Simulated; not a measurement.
# Ca4Tl4P2Zr2, r2SCAN: a self-consistent calculation at fixed positions

Program: an electronic-structure code (development build), plane waves with its own PAW datasets. The cell is a stack of two films. It was generated, and needn't be a real material.

## Input

Lengths are in Å, energies in eV and positions fractional. Keys for the starting density, mixing and convergence are left out.

```yaml
crystal:
  lattice:
    - [4.496317, -0.039656, 0.030867]
    - [0.032985, -3.613344, 0.10312]
    - [0.123402, -0.495636, 16.82509]
  atoms:
    - { symbol: Ca, position: [0.797751, 0.211275, 0.046836] }
    - { symbol: Ca, position: [0.800197, 0.225169, 0.229122] }
    - { symbol: Ca, position: [0.785732, 0.206077, 0.41763] }
    - { symbol: Ca, position: [0.785409, 0.218524, 0.602641] }
    - { symbol: Tl, position: [0.289164, 0.724313, 0.142105] }
    - { symbol: Tl, position: [0.305927, 0.704622, 0.322856] }
    - { symbol: Tl, position: [0.290636, 0.720876, 0.506673] }
    - { symbol: Tl, position: [0.29778, 0.736218, 0.696821] }
    - { symbol: P, position: [0.920147, 0.297561, 0.813933] }
    - { symbol: P, position: [0.406124, 0.793283, 0.92398] }
    - { symbol: Zr, position: [0.42579, 0.294021, 0.812357] }
    - { symbol: Zr, position: [0.913221, 0.777063, 0.928014] }
kpoints:
  mp_grid: { grid: [4, 5, 1], shift: [0.5, 0.5, 0.5] }
magnetization:
  spin_polarized: false
scf:
  occupations: { method: fermi_dirac }
  lower_state_search: "off"
hamiltonian:
  pseudopotentials: { kind: paw }
  xc: r2scan
basis:
  ecutwfc: 500
```

## Result

- Free energy: -63030.2755 eV per cell, -5252.5230 eV per atom (its zero depends on the PAW datasets)
- Energy extrapolated to zero smearing: -63030.1594 eV per cell
- Valence electrons: 126
- k-points at the start of the run: 10
- Spin: not polarised

Electrons near each atom are the smooth valence density's integral over a sphere (radii in Å: Ca 1.40, Tl 1.40, P 1.39, Zr 1.40). The spheres may overlap, only waves up to 11 Å⁻¹ are summed, and the values aren't ionic charges.

| Atom | Electrons |
|---|---|
| Ca 1 | 8.65 |
| Ca 2 | 8.51 |
| Ca 3 | 8.50 |
| Ca 4 | 8.46 |
| Tl 5 | 11.42 |
| Tl 6 | 11.44 |
| Tl 7 | 11.44 |
| Tl 8 | 11.56 |
| P 9 | 5.16 |
| P 10 | 5.21 |
| Zr 11 | 10.71 |
| Zr 12 | 10.71 |

Long-wave Fourier components of the smooth valence density, as its integral over the cell times exp(-iG·r), in electrons:

| h k l | d, Å | Re | Im |
|---|---|---|---|
| 0 0 1 | 16.803 | 1.02 | 2.39 |
| 0 0 2 | 8.402 | -2.81 | 4.17 |
| 0 0 3 | 5.601 | -5.84 | 1.70 |
| 1 0 0 | 4.495 | -3.46 | -8.28 |
| 1 0 1 | 4.357 | 8.06 | 4.46 |
| 1 0 -1 | 4.328 | 2.44 | 10.7 |
| 0 0 4 | 4.201 | -3.11 | 1.34 |
| 1 0 2 | 3.986 | 6.66 | 12.4 |
| 1 0 -2 | 3.942 | 11.1 | 12.5 |
| 0 1 0 | 3.608 | -1.18 | 7.84 |
| 0 1 1 | 3.571 | 4.20 | -1.42 |
| 1 0 3 | 3.529 | -3.95 | 14.0 |
| 0 1 -1 | 3.487 | -0.76 | 0.16 |
| 1 0 -3 | 3.483 | 13.2 | -0.40 |

This state isn't known to be the ground state.
